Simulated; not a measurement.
# CuNiGe2, r2SCAN: a self-consistent calculation at fixed positions

Program: an electronic-structure code (development build), plane waves with its own PAW datasets. The cell is a known structure type with other elements put in, then strained and with its atoms displaced. It was generated, and needn't be a real material.

## Input

Lengths are in Å, energies in eV and positions fractional. Keys for the starting density, mixing and convergence are left out.

```yaml
crystal:
  lattice:
    - [3.782899, -0.000828, 0.00155]
    - [-1.892167, 3.258903, 0.014636]
    - [0.001966, 0.022571, 4.700023]
  atoms:
    - { symbol: Cu, position: [0.984886, 0.98886, 0.000127] }
    - { symbol: Ni, position: [0.953414, 0.964128, 0.440168] }
    - { symbol: Ge, position: [0.293103, 0.696921, 0.311312] }
    - { symbol: Ge, position: [0.638978, 0.309287, 0.765791] }
kpoints:
  mp_grid: { grid: [6, 6, 4], shift: [0.5, 0.0, 0.5] }
magnetization:
  spin_polarized: false
scf:
  occupations: { method: gaussian, width: 0.0487 }
  lower_state_search: "off"
hamiltonian:
  pseudopotentials: { kind: paw }
  xc: r2scan
basis:
  ecutwfc: 500
```

## Result

- Free energy: -21081.3689 eV per cell, -5270.3422 eV per atom (its zero depends on the PAW datasets)
- Energy extrapolated to zero smearing: -21081.3680 eV per cell
- Valence electrons: 65
- k-points at the start of the run: 72
- Spin: not polarised

Electrons near each atom are the smooth valence density's integral over a sphere (radii in Å: Cu 1.40, Ni 1.38, Ge 1.40). The spheres may overlap, only waves up to 11 Å⁻¹ are summed, and the values aren't ionic charges.

| Atom | Electrons |
|---|---|
| Cu 1 | 19.14 |
| Ni 2 | 18.46 |
| Ge 3 | 13.38 |
| Ge 4 | 12.99 |

Long-wave Fourier components of the smooth valence density, as its integral over the cell times exp(-iG·r), in electrons:

| h k l | d, Å | Re | Im |
|---|---|---|---|
| 0 0 1 | 4.700 | -1.20 | -5.09 |
| 1 -1 0 | 3.272 | 16.1 | -1.84 |
| 1 0 0 | 3.271 | 19.4 | 3.55 |
| 0 1 0 | 3.258 | 21.9 | 4.37 |
| 1 0 1 | 2.692 | -11.0 | -6.28 |
| 1 -1 -1 | 2.691 | -8.70 | -1.00 |
| 0 1 1 | 2.690 | 20.2 | -11.0 |
| 1 -1 1 | 2.680 | 17.1 | -5.36 |
| 1 0 -1 | 2.678 | 16.1 | 9.88 |
| 0 1 -1 | 2.666 | -14.4 | -0.62 |
| 0 0 2 | 2.350 | 7.31 | 15.6 |
| 0 1 2 | 1.915 | 17.3 | 8.64 |
| 1 0 2 | 1.913 | 25.4 | 7.09 |
| 1 -1 -2 | 1.912 | 27.7 | 1.79 |

This state isn't known to be the ground state.
